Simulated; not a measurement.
# Ge8Li8, a composed functional: a self-consistent calculation at fixed positions

Program: an electronic-structure code (development build), plane waves with its own PAW datasets. The cell is strained, with displaced atoms. It was generated, and needn't be a real material.

## Input

Lengths are in Å, energies in eV and positions fractional. Keys for the starting density, mixing and convergence are left out.

```yaml
crystal:
  lattice:
    - [0.048797, -0.04408, 5.858911]
    - [4.791808, -4.969321, 3.007849]
    - [4.853511, 5.079821, -2.925474]
  atoms:
    - { symbol: Ge, position: [0.555691, 0.153514, 0.057023] }
    - { symbol: Ge, position: [0.222003, 0.451243, 0.159842] }
    - { symbol: Ge, position: [0.162932, 0.336249, 0.437291] }
    - { symbol: Ge, position: [0.001536, 0.054815, 0.344715] }
    - { symbol: Ge, position: [0.430642, 0.843006, 0.938881] }
    - { symbol: Ge, position: [0.78681, 0.559958, 0.83761] }
    - { symbol: Ge, position: [0.821001, 0.664393, 0.545726] }
    - { symbol: Ge, position: [0.020857, 0.944091, 0.663413] }
    - { symbol: Li, position: [0.951626, 0.194519, 0.959818] }
    - { symbol: Li, position: [0.664866, 0.521965, 0.192777] }
    - { symbol: Li, position: [0.69919, 0.305868, 0.554176] }
    - { symbol: Li, position: [0.498017, 0.957753, 0.308139] }
    - { symbol: Li, position: [0.04959, 0.792832, 0.032147] }
    - { symbol: Li, position: [0.348928, 0.459983, 0.803256] }
    - { symbol: Li, position: [0.316687, 0.70803, 0.459226] }
    - { symbol: Li, position: [0.512067, 0.042109, 0.713805] }
kpoints:
  mp_grid: { grid: [4, 3, 3], shift: [0.0, 0.0, 0.5] }
magnetization:
  spin_polarized: false
scf:
  occupations: { method: fermi_dirac }
  lower_state_search: "off"
hamiltonian:
  pseudopotentials: { kind: paw }
  xc: { exchange: { rpbe: 0.18, pbe: 0.82 }, correlation: pbesol }
basis:
  ecutwfc: 420
```

## Result

- Free energy: -36061.7938 eV per cell, -2253.8621 eV per atom (its zero depends on the PAW datasets)
- Energy extrapolated to zero smearing: -36061.7581 eV per cell
- Valence electrons: 136
- k-points at the start of the run: 19
- Spin: not polarised

Electrons near each atom are the smooth valence density's integral over a sphere (radii in Å: Ge 1.40, Li 1.40). The spheres may overlap, only waves up to 11 Å⁻¹ are summed, and the values aren't ionic charges.

| Atom | Electrons |
|---|---|
| Ge 1 | 12.99 |
| Ge 2 | 12.96 |
| Ge 3 | 12.94 |
| Ge 4 | 12.99 |
| Ge 5 | 13.02 |
| Ge 6 | 12.97 |
| Ge 7 | 12.93 |
| Ge 8 | 12.99 |
| Li 9 | 2.66 |
| Li 10 | 2.67 |
| Li 11 | 2.72 |
| Li 12 | 2.65 |
| Li 13 | 2.73 |
| Li 14 | 2.59 |
| Li 15 | 2.76 |
| Li 16 | 2.65 |

Long-wave Fourier components of the smooth valence density, as its integral over the cell times exp(-iG·r), in electrons:

| h k l | d, Å | Re | Im |
|---|---|---|---|
| 0 0 1 | 7.022 | -0.13 | -0.05 |
| 0 1 0 | 6.865 | 1.10 | 0.97 |
| 1 1 -1 | 5.089 | -16.6 | 1.71 |
| 1 1 0 | 5.045 | -13.4 | -2.37 |
| 1 0 0 | 5.021 | 13.5 | -1.86 |
| 0 1 -1 | 5.001 | 23.2 | -1.28 |
| 1 0 -1 | 4.969 | -14.6 | -0.73 |
| 0 1 1 | 4.821 | -23.2 | 1.18 |
| 1 1 -2 | 3.569 | -51.1 | 1.82 |
| 1 2 -1 | 3.554 | 8.40 | -1.87 |
| 1 0 1 | 3.549 | -49.5 | -1.30 |
| 1 1 1 | 3.524 | 13.2 | 3.91 |
| 0 0 2 | 3.511 | 14.2 | 2.75 |
| 1 2 0 | 3.506 | 52.1 | -1.16 |

This state isn't known to be the ground state.
